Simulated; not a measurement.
# Ag3SI, r2SCAN +U: a self-consistent calculation at fixed positions

Program: an electronic-structure code (development build), plane waves with its own PAW datasets. The cell is strained, with displaced atoms. It was generated, and needn't be a real material.

## Input

Lengths are in Å, energies in eV and positions fractional. Keys for the starting density, mixing and convergence are left out.

```yaml
crystal:
  lattice:
    - [4.952759, 0.047319, -0.006662]
    - [0.047319, 4.970652, 0.031833]
    - [-0.006662, 0.031833, 5.049852]
  atoms:
    - { symbol: Ag, position: [0.428775, 0.502336, 0.985042] }
    - { symbol: Ag, position: [0.994284, 0.485309, 0.536312] }
    - { symbol: Ag, position: [0.457886, 8.5e-05, 0.469357] }
    - { symbol: S, position: [0.449855, 0.564548, 0.455142] }
    - { symbol: I, position: [0.973775, 0.965721, 0.049384] }
kpoints:
  mp_grid: { grid: [4, 4, 4], shift: [0.0, 0.0, 0.5] }
magnetization:
  spin_polarized: false
scf:
  occupations: { method: fermi_dirac, width: 0.1402 }
  lower_state_search: "off"
hamiltonian:
  pseudopotentials: { kind: paw }
  xc: r2scan
  hubbard:
    projectors: all-electron-ortho-atomic
    sites: [{ species: I, l: p, u_eff: 7.24 }]
basis:
  ecutwfc: 500
```

## Result

- Free energy: -31244.3694 eV per cell, -6248.8739 eV per atom (its zero depends on the PAW datasets)
- Energy extrapolated to zero smearing: -31244.3692 eV per cell
- Valence electrons: 80
- k-points at the start of the run: 32
- Spin: not polarised

Electrons near each atom are the smooth valence density's integral over a sphere (radii in Å: Ag 1.40, S 1.32, I 1.40). The spheres may overlap, only waves up to 11 Å⁻¹ are summed, and the values aren't ionic charges.

| Atom | Electrons |
|---|---|
| Ag 1 | 17.93 |
| Ag 2 | 17.96 |
| Ag 3 | 18.09 |
| S 4 | 5.64 |
| I 5 | 15.21 |

Eigenvalues of the Hubbard occupation matrices (for one spin):

- I 5 5p: 0.96 0.96 0.96

Long-wave Fourier components of the smooth valence density, as the integral over the cell of the density times exp(-iG·r), in electrons:

| h k l | d, Å | Re | Im |
|---|---|---|---|
| 0 0 1 | 5.050 | -6.51 | -3.45 |
| 0 1 0 | 4.970 | -6.54 | 3.52 |
| 1 0 0 | 4.952 | -4.46 | -9.70 |
| 0 1 1 | 3.565 | 1.05 | -7.23 |
| 1 1 0 | 3.542 | -0.59 | 4.43 |
| 1 0 -1 | 3.541 | 0.93 | -2.05 |
| 1 0 1 | 3.531 | 1.03 | 1.86 |
| 0 1 -1 | 3.520 | -1.77 | 12.2 |
| 1 -1 0 | 3.475 | -0.93 | 4.97 |
| 1 1 1 | 2.909 | 41.5 | 10.7 |
| 1 1 -1 | 2.890 | 40.7 | 16.4 |
| 1 -1 -1 | 2.877 | 43.0 | 8.86 |
| 1 -1 1 | 2.848 | 40.7 | 2.92 |
| 0 0 2 | 2.525 | 39.4 | -2.71 |

This state isn't known to be the ground state.
